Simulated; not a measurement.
# F6BeCd, revPBE: a self-consistent calculation at fixed positions

Program: an electronic-structure code (development build), plane waves with its own PAW datasets. The cell is a known structure type with other elements put in, then strained and with its atoms displaced. It was generated, and needn't be a real material.

## Input

Lengths are in Å, energies in eV and positions fractional. Keys for the starting density, mixing and convergence are left out.

```yaml
crystal:
  lattice:
    - [4.914796, -0.073911, 0.288248]
    - [-2.521407, 4.496785, -0.24468]
    - [0.309954, -3.080882, 4.61377]
  atoms:
    - { symbol: F, position: [0.240355, 0.871679, 0.797688] }
    - { symbol: F, position: [0.9212, 0.158404, 0.789178] }
    - { symbol: F, position: [0.6233, 0.551773, 0.80822] }
    - { symbol: F, position: [0.764422, 0.162938, 0.211448] }
    - { symbol: F, position: [0.071943, 0.825386, 0.212226] }
    - { symbol: F, position: [0.396852, 0.457907, 0.218515] }
    - { symbol: Be, position: [0.993922, 0.00031, 0.008579] }
    - { symbol: Cd, position: [0.533241, 0.015832, 0.529612] }
kpoints:
  mp_grid: { grid: [4, 5, 4], shift: [0.0, 0.0, 0.0] }
magnetization:
  spin_polarized: false
scf:
  occupations: { method: fermi_dirac }
  lower_state_search: "off"
hamiltonian:
  pseudopotentials: { kind: paw }
  xc: revpbe
basis:
  ecutwfc: 420
```

## Result

- Free energy: -13209.8898 eV per cell, -1651.2362 eV per atom (its zero depends on the PAW datasets)
- Energy extrapolated to zero smearing: -13209.7224 eV per cell
- Valence electrons: 64
- k-points at the start of the run: 42
- Spin: not polarised

Electrons near each atom are the smooth valence density's integral over a sphere (radii in Å: F 0.96, Be 1.31, Cd 1.40). The spheres may overlap, only waves up to 11 Å⁻¹ are summed, and the values aren't ionic charges.

| Atom | Electrons |
|---|---|
| F 1 | 6.66 |
| F 2 | 6.61 |
| F 3 | 6.63 |
| F 4 | 6.63 |
| F 5 | 6.53 |
| F 6 | 6.60 |
| Be 7 | 2.94 |
| Cd 8 | 18.68 |

Long-wave Fourier components of the smooth valence density, as its integral over the cell times exp(-iG·r), in electrons:

| h k l | d, Å | Re | Im |
|---|---|---|---|
| 0 0 1 | 4.520 | -5.15 | 2.56 |
| 0 1 -1 | 4.288 | -12.3 | -2.74 |
| 1 0 0 | 4.143 | -12.0 | 4.11 |
| 1 -1 0 | 3.986 | -11.9 | 0.49 |
| 1 -1 1 | 3.875 | 16.8 | -4.60 |
| 0 1 0 | 3.651 | 17.1 | -1.61 |
| 1 0 -1 | 3.473 | 16.5 | -0.15 |
| 1 0 1 | 2.758 | 11.2 | -4.07 |
| 0 1 -2 | 2.756 | 12.4 | 4.37 |
| 1 -2 1 | 2.567 | -3.29 | -2.18 |
| 1 -1 -1 | 2.522 | 12.0 | -0.38 |
| 1 1 -1 | 2.510 | -0.61 | -1.34 |
| 2 -1 0 | 2.444 | -3.69 | -3.66 |
| 1 -1 2 | 2.439 | -10.6 | 6.86 |

This state isn't known to be the ground state.
